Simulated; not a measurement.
# PBO4, a composed functional: a self-consistent calculation at fixed positions

Program: an electronic-structure code (development build), plane waves with its own PAW datasets. The cell is strained, with displaced atoms. It was generated, and needn't be a real material.

## Input

Lengths are in Å, energies in eV and positions fractional. Keys for the starting density, mixing and convergence are left out.

```yaml
crystal:
  lattice:
    - [0.078996, 4.181061, -0.017811]
    - [4.187946, 0.078996, -0.022836]
    - [2.150972, 2.143679, -3.255332]
  atoms:
    - { symbol: P, position: [0.002732, 0.011353, 0.982636] }
    - { symbol: B, position: [0.763192, 0.259063, 0.500702] }
    - { symbol: O, position: [0.388628, 0.282551, 0.743489] }
    - { symbol: O, position: [0.703297, 0.120556, 0.266947] }
    - { symbol: O, position: [0.858948, 0.000576, 0.728701] }
    - { symbol: O, position: [0.022701, 0.607776, 0.260814] }
kpoints:
  mp_grid: { grid: [3, 3, 3], shift: [0, 0, 0] }
magnetization:
  spin_polarized: false
scf:
  occupations: { method: fermi_dirac }
hamiltonian:
  pseudopotentials: { kind: paw }
  xc: { exchange: pbesol, correlation: pbesol, exx: { coeff: 0.091 } }
basis:
  ecutwfc: 420
```

## Result

The hybrid ran on the mesh above. Its free energy and density were then corrected to a 5×5×6 mesh, by adding the change that a PBEsol run showed between the two meshes.

- Free energy: -3144.3341 eV per cell, -524.0557 eV per atom (its zero depends on the PAW datasets)
- Valence electrons: 32
- k-points at the start of the run: 14
- Spin: not polarised

Electrons near each atom are the smooth valence density's integral over a sphere (radii in Å: P 1.39, B 1.15, O 0.95). The spheres may overlap, only waves up to 11 Å⁻¹ are summed, and the values aren't ionic charges.

| Atom | Electrons |
|---|---|
| P 1 | 9.86 |
| B 2 | 6.14 |
| O 3 | 6.10 |
| O 4 | 6.01 |
| O 5 | 6.20 |
| O 6 | 6.10 |

Long-wave Fourier components of the smooth valence density, as its integral over the cell times exp(-iG·r), in electrons:

| h k l | d, Å | Re | Im |
|---|---|---|---|
| 0 1 1 | 3.531 | 5.86 | 5.91 |
| 1 0 1 | 3.523 | 4.76 | -6.14 |
| 0 1 0 | 3.497 | 5.50 | -6.62 |
| 1 0 0 | 3.497 | 4.83 | 5.95 |
| 0 0 1 | 3.235 | -1.15 | 0.16 |
| 1 1 1 | 3.014 | -0.04 | 0.67 |
| 1 -1 0 | 2.903 | -1.06 | 0.78 |
| 1 1 2 | 2.220 | 1.57 | -11.9 |
| 1 1 0 | 2.191 | 0.92 | 11.2 |
| 1 -1 -1 | 2.162 | 1.84 | -11.0 |
| 1 -1 1 | 2.159 | 0.61 | 10.4 |
| 0 2 1 | 2.093 | -6.95 | -0.24 |
| 2 0 1 | 2.089 | -7.90 | -0.94 |
| 0 1 2 | 1.925 | -1.96 | 2.04 |

This state isn't known to be the ground state.
